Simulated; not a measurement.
# SiN2Cl2, r2SCAN: a self-consistent calculation at fixed positions

Program: an electronic-structure code (development build), plane waves with its own PAW datasets. The cell is a known structure type with other elements put in, at an estimated volume. It was generated, and needn't be a real material.

## Input

Lengths are in Å, energies in eV and positions fractional. Keys for the starting density, mixing and convergence are left out.

```yaml
crystal:
  lattice:
    - [3.985855, 4.039836, 0.0]
    - [3.985855, -4.039836, 0.0]
    - [0.0, 0.0, -3.859413]
  atoms:
    - { symbol: Si, position: [0.0, 0.0, 0.0] }
    - { symbol: "N", position: [0.25, 0.75, 0.0] }
    - { symbol: "N", position: [0.75, 0.25, 0.0] }
    - { symbol: Cl, position: [0.226, 0.226, 0.5] }
    - { symbol: Cl, position: [0.774, 0.774, 0.5] }
kpoints:
  mp_grid: { grid: [3, 3, 5], shift: [0.5, 0.5, 0.0] }
magnetization:
  spin_polarized: false
scf:
  occupations: { method: fermi_dirac }
  lower_state_search: "off"
hamiltonian:
  pseudopotentials: { kind: paw }
  xc: r2scan
basis:
  ecutwfc: 500
```

## Result

- Free energy: -3566.8513 eV per cell, -713.3703 eV per atom (its zero depends on the PAW datasets)
- Energy extrapolated to zero smearing: -3566.6475 eV per cell
- Valence electrons: 28
- k-points at the start of the run: 12
- Spin: not polarised

Electrons near each atom are the smooth valence density's integral over a sphere (radii in Å: Si 1.40, N 1.02, Cl 1.28). The spheres may overlap, only waves up to 11 Å⁻¹ are summed, and the values aren't ionic charges.

| Atom | Electrons |
|---|---|
| Si 1 | 3.03 |
| N 2 | 4.22 |
| N 3 | 4.22 |
| Cl 4 | 6.04 |
| Cl 5 | 6.04 |

Long-wave Fourier components of the smooth valence density, as its integral over the cell times exp(-iG·r), in electrons:

| h k l | d, Å | Re | Im |
|---|---|---|---|
| 0 1 0 | 5.675 | 4.19 | 0.00 |
| 1 0 0 | 5.675 | 4.19 | 0.00 |
| 1 -1 0 | 4.040 | 3.18 | 0.00 |
| 1 1 0 | 3.986 | 0.52 | 0.00 |
| 0 0 1 | 3.859 | 0.03 | 0.00 |
| 0 1 1 | 3.191 | -0.14 | 0.00 |
| 0 1 -1 | 3.191 | -0.14 | 0.00 |
| 1 0 1 | 3.191 | -0.14 | 0.00 |
| 1 0 -1 | 3.191 | -0.14 | 0.00 |
| 0 2 0 | 2.837 | -11.3 | 0.00 |
| 2 0 0 | 2.837 | -11.3 | 0.00 |
| 1 -1 1 | 2.791 | -11.5 | 0.00 |
| 1 -1 -1 | 2.791 | -11.5 | 0.00 |
| 1 1 1 | 2.773 | 12.5 | 0.00 |

This state isn't known to be the ground state.
